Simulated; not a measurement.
# ScSe, PBE with spin-orbit coupling: a self-consistent calculation at fixed positions

Program: an electronic-structure code (development build), plane waves with its own PAW datasets. The cell is a known structure type with other elements put in, at an estimated volume. It was generated, and needn't be a real material.

## Input

Lengths are in Å, energies in eV and positions fractional. Keys for the starting density, mixing and convergence are left out.

```yaml
crystal:
  lattice:
    - [0.0, 2.664373, 2.664373]
    - [2.664373, 0.0, 2.664373]
    - [2.664373, 2.664373, 0.0]
  atoms:
    - { symbol: Sc, position: [0.5, 0.5, 0.5] }
    - { symbol: Se, position: [0.0, 0.0, 0.0] }
kpoints:
  mp_grid: { grid: [6, 6, 6], shift: [0.0, 0.0, 0.0] }
magnetization:
  noncollinear: true
  spin_orbit: true
scf:
  occupations: { method: fermi_dirac, width: 0.0106 }
hamiltonian:
  pseudopotentials: { kind: paw_fr }
  xc: pbe
basis:
  ecutwfc: 420
```

## Result

- Free energy: -7608.2256 eV per cell, -3804.1128 eV per atom (its zero depends on the PAW datasets)
- Energy extrapolated to zero smearing: -7608.2251 eV per cell
- Valence electrons: 27
- k-points at the start of the run: 16
- Spin: spinor wavefunctions, with every site's spin moment under 0.01 μB

Electrons near each atom are the smooth valence density's integral over a sphere (radii in Å: Sc 1.40, Se 1.40). The spheres may overlap, only waves up to 11 Å⁻¹ are summed, and the values aren't ionic charges.

| Atom | Electrons |
|---|---|
| Sc 1 | 9.74 |
| Se 2 | 15.37 |

Long-wave Fourier components of the smooth valence density, as its integral over the cell times exp(-iG·r), in electrons:

| h k l | d, Å | Re | Im |
|---|---|---|---|
| 0 0 1 | 3.077 | 4.63 | 0.00 |
| 0 1 0 | 3.077 | 4.63 | 0.00 |
| 1 0 0 | 3.077 | 4.63 | 0.00 |
| 1 1 1 | 3.077 | 4.63 | 0.00 |
| 0 1 1 | 2.664 | 15.7 | 0.00 |
| 1 0 1 | 2.664 | 15.7 | 0.00 |
| 1 1 0 | 2.664 | 15.7 | 0.00 |
| 0 1 -1 | 1.884 | 11.1 | 0.00 |
| 1 0 -1 | 1.884 | 11.1 | 0.00 |
| 1 1 2 | 1.884 | 11.1 | 0.00 |
| 1 -1 0 | 1.884 | 11.1 | 0.00 |
| 1 2 1 | 1.884 | 11.1 | 0.00 |
| 2 1 1 | 1.884 | 11.1 | 0.00 |
| 0 1 2 | 1.607 | 3.25 | 0.00 |

This state isn't known to be the ground state.
